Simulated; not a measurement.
# Ni2SrGa2, r2SCANh: a self-consistent calculation at fixed positions

Program: an electronic-structure code (development build), plane waves with its own PAW datasets. The cell is a known structure type with other elements put in, then strained and with its atoms displaced. It was generated, and needn't be a real material.

## Input

Lengths are in Å, energies in eV and positions fractional. Keys for the starting density, mixing and convergence are left out.

```yaml
crystal:
  lattice:
    - [-0.089353, 4.138887, -0.024511]
    - [4.249867, -0.089353, 0.045381]
    - [2.025435, 2.054377, -4.878271]
  atoms:
    - { symbol: Ni, position: [0.744853, 0.276131, 0.50857] }
    - { symbol: Ni, position: [0.334844, 0.723261, 0.478617] }
    - { symbol: Sr, position: [0.042821, 0.016375, 0.980076] }
    - { symbol: Ga, position: [0.368933, 0.393063, 0.204094] }
    - { symbol: Ga, position: [0.629326, 0.625358, 0.771224] }
kpoints:
  mp_grid: { grid: [3, 3, 2], shift: [0, 0, 0] }
magnetization:
  spin_polarized: false
scf:
  occupations: { method: fermi_dirac }
hamiltonian:
  pseudopotentials: { kind: paw }
  xc: r2scanh
basis:
  ecutwfc: 500
```

## Result

The hybrid ran on the mesh above. Its free energy and density were then corrected to a 5×5×4 mesh, by adding the change that an r2SCAN run showed between the two meshes.

- Free energy: -22822.8916 eV per cell, -4564.5783 eV per atom (its zero depends on the PAW datasets)
- Valence electrons: 72
- k-points at the start of the run: 10
- Spin: not polarised

Electrons near each atom are the smooth valence density's integral over a sphere (radii in Å: Ni 1.38, Sr 1.40, Ga 1.40). The spheres may overlap, only waves up to 11 Å⁻¹ are summed, and the values aren't ionic charges.

| Atom | Electrons |
|---|---|
| Ni 1 | 17.62 |
| Ni 2 | 17.62 |
| Sr 3 | 8.15 |
| Ga 4 | 12.45 |
| Ga 5 | 12.54 |

Long-wave Fourier components of the smooth valence density, as its integral over the cell times exp(-iG·r), in electrons:

| h k l | d, Å | Re | Im |
|---|---|---|---|
| 0 0 1 | 4.888 | -20.4 | -0.03 |
| 0 1 0 | 3.926 | -14.4 | 0.26 |
| 0 1 1 | 3.864 | -2.80 | 0.13 |
| 1 0 1 | 3.825 | -6.08 | -3.50 |
| 1 0 0 | 3.794 | -16.4 | 0.43 |
| 1 -1 0 | 3.028 | -1.11 | 6.60 |
| 1 1 1 | 2.902 | -4.46 | 4.95 |
| 0 1 -1 | 2.612 | 13.8 | -2.05 |
| 1 -1 1 | 2.601 | 31.9 | -4.48 |
| 1 0 2 | 2.574 | 6.68 | 1.21 |
| 0 1 2 | 2.559 | 1.65 | 0.47 |
| 1 -1 -1 | 2.547 | 26.1 | -7.26 |
| 1 0 -1 | 2.546 | 21.6 | -4.70 |
| 1 1 0 | 2.503 | 27.6 | -7.37 |

This state isn't known to be the ground state.
